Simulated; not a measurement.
# PbGeS4Li2, PBE: a self-consistent calculation at fixed positions

Program: an electronic-structure code (development build), plane waves with its own PAW datasets. The cell matches entry 4002652 of the Crystallography Open Database, at 1.012 times its volume per atom.

## Input

Lengths are in Å, energies in eV and positions fractional. Keys for the starting density, mixing and convergence are left out.

```yaml
crystal:
  lattice:
    - [-3.273975, 3.273975, 3.895349]
    - [3.273975, -3.273975, 3.895349]
    - [3.273975, 3.273975, -3.895349]
  atoms:
    - { symbol: Pb, position: [0.0, 0.0, 0.0] }
    - { symbol: Ge, position: [0.5, 0.5, 0.0] }
    - { symbol: S, position: [0.4654, 0.4654, 0.606] }
    - { symbol: S, position: [0.5346, 0.1406, 0.0] }
    - { symbol: S, position: [0.8594, 0.8594, 0.394] }
    - { symbol: S, position: [0.1406, 0.5346, 0.0] }
    - { symbol: Li, position: [0.75, 0.25, 0.5] }
    - { symbol: Li, position: [0.25, 0.75, 0.5] }
kpoints:
  mp_grid: { grid: [4, 4, 4], shift: [0.5, 0.5, 0.5] }
magnetization:
  spin_polarized: false
scf:
  occupations: { method: fermi_dirac }
  lower_state_search: "off"
hamiltonian:
  pseudopotentials: { kind: paw }
  xc: pbe
basis:
  ecutwfc: 420
```

## Result

- Free energy: -20225.6043 eV per cell, -2528.2005 eV per atom (its zero depends on the PAW datasets)
- Energy extrapolated to zero smearing: -20225.6043 eV per cell
- Valence electrons: 58
- k-points at the start of the run: 11
- Spin: not polarised

Electrons near each atom are the smooth valence density's integral over a sphere (radii in Å: Pb 1.40, Ge 1.40, S 1.32, Li 1.40). The spheres may overlap, only waves up to 11 Å⁻¹ are summed, and the values aren't ionic charges.

| Atom | Electrons |
|---|---|
| Pb 1 | 11.75 |
| Ge 2 | 13.41 |
| S 3 | 5.36 |
| S 4 | 5.36 |
| S 5 | 5.36 |
| S 6 | 5.36 |
| Li 7 | 2.81 |
| Li 8 | 2.81 |

Long-wave Fourier components of the smooth valence density, as its integral over the cell times exp(-iG·r), in electrons:

| h k l | d, Å | Re | Im |
|---|---|---|---|
| 0 1 0 | 5.013 | -4.23 | 0.00 |
| 0 1 -1 | 5.013 | -4.23 | 0.00 |
| 1 0 0 | 5.013 | -4.23 | 0.00 |
| 1 0 -1 | 5.013 | -4.23 | 0.00 |
| 0 0 1 | 4.630 | 19.1 | 0.00 |
| 1 -1 0 | 4.630 | 19.1 | 0.00 |
| 1 1 -1 | 3.895 | 9.02 | 0.00 |
| 1 -1 1 | 3.274 | 12.3 | 0.00 |
| 1 -1 -1 | 3.274 | 12.3 | 0.00 |
| 0 2 -1 | 2.981 | 20.2 | -8.42 |
| 1 1 0 | 2.981 | 20.2 | 8.42 |
| 1 1 -2 | 2.981 | 20.2 | 8.42 |
| 2 0 -1 | 2.981 | 20.2 | -8.42 |
| 0 1 1 | 2.741 | -1.11 | -4.56 |

This state isn't known to be the ground state.
